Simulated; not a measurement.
# Cr2O2Br2, ωPBEh: a self-consistent calculation at fixed positions

Program: an electronic-structure code (development build), plane waves with its own PAW datasets. The cell is strained, with displaced atoms. It was generated, and needn't be a real material.

## Input

Lengths are in Å, energies in eV and positions fractional. Keys for the starting density, mixing and convergence are left out.

```yaml
crystal:
  lattice:
    - [3.889592, 0.00462, -0.018543]
    - [0.003865, 3.27502, 0.018874]
    - [-0.040129, 0.048821, 8.456163]
  atoms:
    - { symbol: Cr, position: [0.25047, 0.28285, 0.097875], spin: 3.0 }
    - { symbol: Cr, position: [0.732541, 0.735165, 0.898535], spin: 3.0 }
    - { symbol: O, position: [0.250778, 0.790645, 0.962995] }
    - { symbol: O, position: [0.751463, 0.230781, 0.043199] }
    - { symbol: Br, position: [0.251906, 0.751523, 0.319181] }
    - { symbol: Br, position: [0.756575, 0.245187, 0.671397] }
kpoints:
  mp_grid: { grid: [3, 3, 1], shift: [0, 0, 0] }
magnetization:
  spin_polarized: true
scf:
  occupations: { method: cold, width: 0.0108 }
  lower_state_search: full
hamiltonian:
  pseudopotentials: { kind: paw }
  xc: wpbeh
basis:
  ecutwfc: 420
```

## Result

The hybrid ran on the mesh above. Its free energy and density were then corrected to a 5×6×2 mesh, by adding the change that a PBE run showed between the two meshes.

- Free energy: -13464.0725 eV per cell, -2244.0121 eV per atom (its zero depends on the PAW datasets)
- Valence electrons: 54
- k-points at the start of the run: 5
- Spin: collinear
- Total spin moment of the cell: about 0.0 μB

Electrons near each atom are the smooth valence density's integral over a sphere (radii in Å: Cr 1.40, O 0.95, Br 1.40). The spheres may overlap, only waves up to 11 Å⁻¹ are summed, and the values aren't ionic charges. The spin moments are the program's own, from other spheres that don't overlap.

| Atom | Electrons | Spin moment, μB |
|---|---|---|
| Cr 1 | 13.70 | 2.46 |
| Cr 2 | 13.51 | -2.47 |
| O 3 | 5.80 | 0.00 |
| O 4 | 5.77 | 0.02 |
| Br 5 | 6.16 | -0.03 |
| Br 6 | 6.13 | 0.04 |

Long-wave Fourier components of the smooth valence density, as its integral over the cell times exp(-iG·r), in electrons:

| h k l | d, Å | Re | Im |
|---|---|---|---|
| 0 0 1 | 8.456 | 26.8 | -0.16 |
| 0 0 2 | 4.228 | 10.5 | -0.54 |
| 1 0 0 | 3.889 | -1.06 | -0.08 |
| 1 0 -1 | 3.546 | 15.0 | 0.06 |
| 1 0 1 | 3.521 | -16.8 | -0.91 |
| 0 1 0 | 3.275 | -1.00 | 0.04 |
| 0 1 1 | 3.066 | -8.36 | 0.86 |
| 0 1 -1 | 3.042 | 7.05 | -0.69 |
| 1 0 -2 | 2.876 | 8.42 | 0.72 |
| 1 0 2 | 2.849 | -9.08 | -1.37 |
| 0 0 3 | 2.818 | 5.87 | -0.11 |
| 0 1 2 | 2.604 | -22.4 | 0.61 |
| 0 1 -2 | 2.575 | 23.1 | -1.48 |
| 1 1 0 | 2.508 | -4.48 | -0.58 |

This state isn't known to be the ground state. A hybrid can settle in a wrong state on a partly filled d or f shell, so these values are doubtful.
